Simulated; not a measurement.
# Pt2Si2YbB, r2SCAN0: a self-consistent calculation at fixed positions

Program: an electronic-structure code (development build), plane waves with its own PAW datasets. The cell is a crystal's, with a point defect. It was generated, and needn't be a real material.

## Input

Lengths are in Å, energies in eV and positions fractional. Keys for the starting density, mixing and convergence are left out.

```yaml
crystal:
  lattice:
    - [-0.019725, 4.328361, 0.007504]
    - [4.331457, -0.019725, -0.023308]
    - [2.183881, 2.145299, -5.218784]
  atoms:
    - { symbol: Pt, position: [0.721259, 0.217185, 0.521913] }
    - { symbol: Pt, position: [0.253722, 0.73632, 0.498909] }
    - { symbol: Si, position: [0.410548, 0.34222, 0.238726] }
    - { symbol: Si, position: [0.622038, 0.625501, 0.739986] }
    - { symbol: Yb, position: [0.999349, 0.998049, 0.986534] }
    - { symbol: B, position: [0.893466, 0.555323, 0.860199] }
kpoints:
  mp_grid: { grid: [3, 3, 2], shift: [0, 0, 0] }
magnetization:
  spin_polarized: false
scf:
  occupations: { method: fermi_dirac }
hamiltonian:
  pseudopotentials: { kind: paw }
  xc: r2scan0
basis:
  ecutwfc: 500
```

## Result

The hybrid ran on the mesh above. Its free energy and density were then corrected to a 5×5×4 mesh, by adding the change that an r2SCAN run showed between the two meshes.

- Free energy: -40300.7107 eV per cell, -6716.7851 eV per atom (its zero depends on the PAW datasets)
- Valence electrons: 71
- k-points at the start of the run: 10
- Spin: not polarised

Electrons near each atom are the smooth valence density's integral over a sphere (radii in Å: Pt 1.40, Si 1.40, Yb 1.40, B 1.15). The spheres may overlap, only waves up to 11 Å⁻¹ are summed, and the values aren't ionic charges.

| Atom | Electrons |
|---|---|
| Pt 1 | 17.18 |
| Pt 2 | 17.29 |
| Si 3 | 3.39 |
| Si 4 | 4.40 |
| Yb 5 | 22.19 |
| B 6 | 3.49 |

Long-wave Fourier components of the smooth valence density, as its integral over the cell times exp(-iG·r), in electrons:

| h k l | d, Å | Re | Im |
|---|---|---|---|
| 0 0 1 | 5.211 | -7.85 | 5.56 |
| 0 1 1 | 4.015 | 14.5 | 0.36 |
| 1 0 0 | 4.002 | 14.8 | 1.55 |
| 1 0 1 | 3.992 | 17.4 | 3.79 |
| 0 1 0 | 3.984 | 16.3 | 0.87 |
| 1 -1 0 | 3.075 | -4.22 | -0.44 |
| 1 1 1 | 3.048 | -3.59 | -3.20 |
| 0 1 2 | 2.724 | 14.3 | 1.65 |
| 1 0 -1 | 2.714 | 21.1 | -1.04 |
| 1 0 2 | 2.705 | 16.2 | 3.44 |
| 0 1 -1 | 2.696 | 13.5 | -0.39 |
| 1 -1 -1 | 2.660 | 33.4 | -1.80 |
| 1 -1 1 | 2.637 | 34.3 | -2.34 |
| 1 1 2 | 2.637 | 34.6 | 3.67 |

This state isn't known to be the ground state.
